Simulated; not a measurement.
# F8Li2Au2, PBE: a self-consistent calculation at fixed positions

Program: an electronic-structure code (development build), plane waves with its own PAW datasets. The cell is disordered. It was generated, and needn't be a real material.

## Input

Lengths are in Å, energies in eV and positions fractional. Keys for the starting density, mixing and convergence are left out.

```yaml
crystal:
  lattice:
    - [4.773544, -0.295173, -0.233983]
    - [1.109831, 5.17955, -0.081702]
    - [-0.651407, 0.016595, 6.067102]
  atoms:
    - { symbol: F, position: [0.312748, 0.716827, 0.218501] }
    - { symbol: F, position: [0.315499, 0.067732, 0.210247] }
    - { symbol: F, position: [0.195776, 0.8907, 0.462818] }
    - { symbol: F, position: [0.445074, 0.37592, 0.1729] }
    - { symbol: Li, position: [0.050539, 0.227339, 0.706129] }
    - { symbol: Li, position: [0.661928, 0.037299, 0.961418] }
    - { symbol: F, position: [0.002409, 0.642314, 0.016673] }
    - { symbol: F, position: [0.947706, 0.768342, 0.734058] }
    - { symbol: F, position: [0.22008, 0.881882, 0.95022] }
    - { symbol: F, position: [0.008783, 0.306232, 0.091996] }
    - { symbol: Au, position: [0.503467, 0.557027, 0.7476] }
    - { symbol: Au, position: [0.818227, 0.613406, 0.360463] }
kpoints:
  mp_grid: { grid: [4, 4, 3], shift: [0.5, 0.5, 0.0] }
magnetization:
  spin_polarized: false
scf:
  occupations: { method: fermi_dirac }
  lower_state_search: "off"
hamiltonian:
  pseudopotentials: { kind: paw }
  xc: pbe
basis:
  ecutwfc: 420
```

## Result

- Free energy: -33152.5104 eV per cell, -2762.7092 eV per atom (its zero depends on the PAW datasets)
- Energy extrapolated to zero smearing: -33152.3814 eV per cell
- Valence electrons: 100
- k-points at the start of the run: 24
- Spin: not polarised

Electrons near each atom are the smooth valence density's integral over a sphere (radii in Å: F 0.96, Li 1.40, Au 1.40). The spheres may overlap, only waves up to 11 Å⁻¹ are summed, and the values aren't ionic charges.

| Atom | Electrons |
|---|---|
| F 1 | 6.55 |
| F 2 | 6.50 |
| F 3 | 6.57 |
| F 4 | 6.54 |
| Li 5 | 2.38 |
| Li 6 | 2.41 |
| F 7 | 6.58 |
| F 8 | 6.60 |
| F 9 | 6.62 |
| F 10 | 6.56 |
| Au 11 | 17.55 |
| Au 12 | 17.48 |

Long-wave Fourier components of the smooth valence density, as its integral over the cell times exp(-iG·r), in electrons:

| h k l | d, Å | Re | Im |
|---|---|---|---|
| 0 0 1 | 6.028 | 7.94 | -9.08 |
| 0 1 0 | 5.238 | -20.3 | 26.1 |
| 1 0 0 | 4.680 | 2.96 | -8.76 |
| 1 0 -1 | 4.002 | 5.17 | -4.56 |
| 0 1 -1 | 3.978 | 7.39 | -5.89 |
| 0 1 1 | 3.930 | -3.20 | -10.1 |
| 1 1 0 | 3.774 | 5.96 | -12.3 |
| 1 0 1 | 3.451 | -3.62 | -14.6 |
| 1 1 -1 | 3.406 | 7.97 | -11.5 |
| 1 -1 0 | 3.262 | 7.84 | -23.8 |
| 1 1 1 | 3.025 | -3.38 | 21.8 |
| 0 0 2 | 3.014 | -15.0 | 0.55 |
| 1 -1 -1 | 2.994 | 2.80 | -4.57 |
| 1 -1 1 | 2.757 | -17.9 | 18.2 |

This state isn't known to be the ground state.
